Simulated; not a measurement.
# Yb2In6, PBE: a self-consistent calculation at fixed positions

Program: an electronic-structure code (development build), plane waves with its own PAW datasets. The cell is disordered. It was generated, and needn't be a real material.

## Input

Lengths are in Å, energies in eV and positions fractional. Keys for the starting density, mixing and convergence are left out.

```yaml
crystal:
  lattice:
    - [5.350406, 0.276678, 0.117641]
    - [0.079757, 6.523505, 0.72341]
    - [0.593919, 0.16248, 6.26599]
  atoms:
    - { symbol: Yb, position: [0.888601, 0.973262, 0.287651] }
    - { symbol: Yb, position: [0.137184, 0.711945, 0.730683] }
    - { symbol: In, position: [0.430377, 0.854409, 0.07522] }
    - { symbol: In, position: [0.292692, 0.296582, 0.030621] }
    - { symbol: In, position: [0.675797, 0.562611, 0.558093] }
    - { symbol: In, position: [0.432782, 0.18681, 0.555427] }
    - { symbol: In, position: [0.868318, 0.199481, 0.811452] }
    - { symbol: In, position: [0.751146, 0.484186, 0.121317] }
kpoints:
  mp_grid: { grid: [4, 3, 3], shift: [0.5, 0.0, 0.0] }
magnetization:
  spin_polarized: false
scf:
  occupations: { method: fermi_dirac }
  lower_state_search: "off"
hamiltonian:
  pseudopotentials: { kind: paw }
  xc: pbe
basis:
  ecutwfc: 420
```

## Result

- Free energy: -61177.4052 eV per cell, -7647.1757 eV per atom (its zero depends on the PAW datasets)
- Energy extrapolated to zero smearing: -61177.2808 eV per cell
- Valence electrons: 126
- k-points at the start of the run: 18
- Spin: not polarised

Electrons near each atom are the smooth valence density's integral over a sphere (radii in Å: Yb 1.40, In 1.40). The spheres may overlap, only waves up to 11 Å⁻¹ are summed, and the values aren't ionic charges.

| Atom | Electrons |
|---|---|
| Yb 1 | 22.04 |
| Yb 2 | 22.03 |
| In 3 | 11.50 |
| In 4 | 11.51 |
| In 5 | 11.58 |
| In 6 | 11.45 |
| In 7 | 11.54 |
| In 8 | 11.54 |

Long-wave Fourier components of the smooth valence density, as the integral over the cell of the density times exp(-iG·r), in electrons:

| h k l | d, Å | Re | Im |
|---|---|---|---|
| 0 1 0 | 6.494 | 6.02 | 4.82 |
| 0 0 1 | 6.200 | 4.67 | 3.66 |
| 1 0 0 | 5.315 | 9.62 | 6.52 |
| 0 1 1 | 4.807 | -6.65 | -23.1 |
| 1 0 1 | 4.273 | 21.0 | -4.60 |
| 1 1 0 | 4.219 | 16.8 | 9.55 |
| 0 1 -1 | 4.219 | 1.92 | 13.2 |
| 1 -1 0 | 4.015 | 2.23 | -10.9 |
| 1 0 -1 | 3.833 | -21.1 | -11.9 |
| 1 1 1 | 3.805 | -9.84 | -7.04 |
| 1 -1 1 | 3.374 | 2.28 | -17.0 |
| 1 -1 -1 | 3.366 | -18.8 | 41.2 |
| 0 2 0 | 3.247 | -6.29 | -4.70 |
| 1 1 -1 | 3.239 | 1.68 | -18.0 |

This state isn't known to be the ground state.
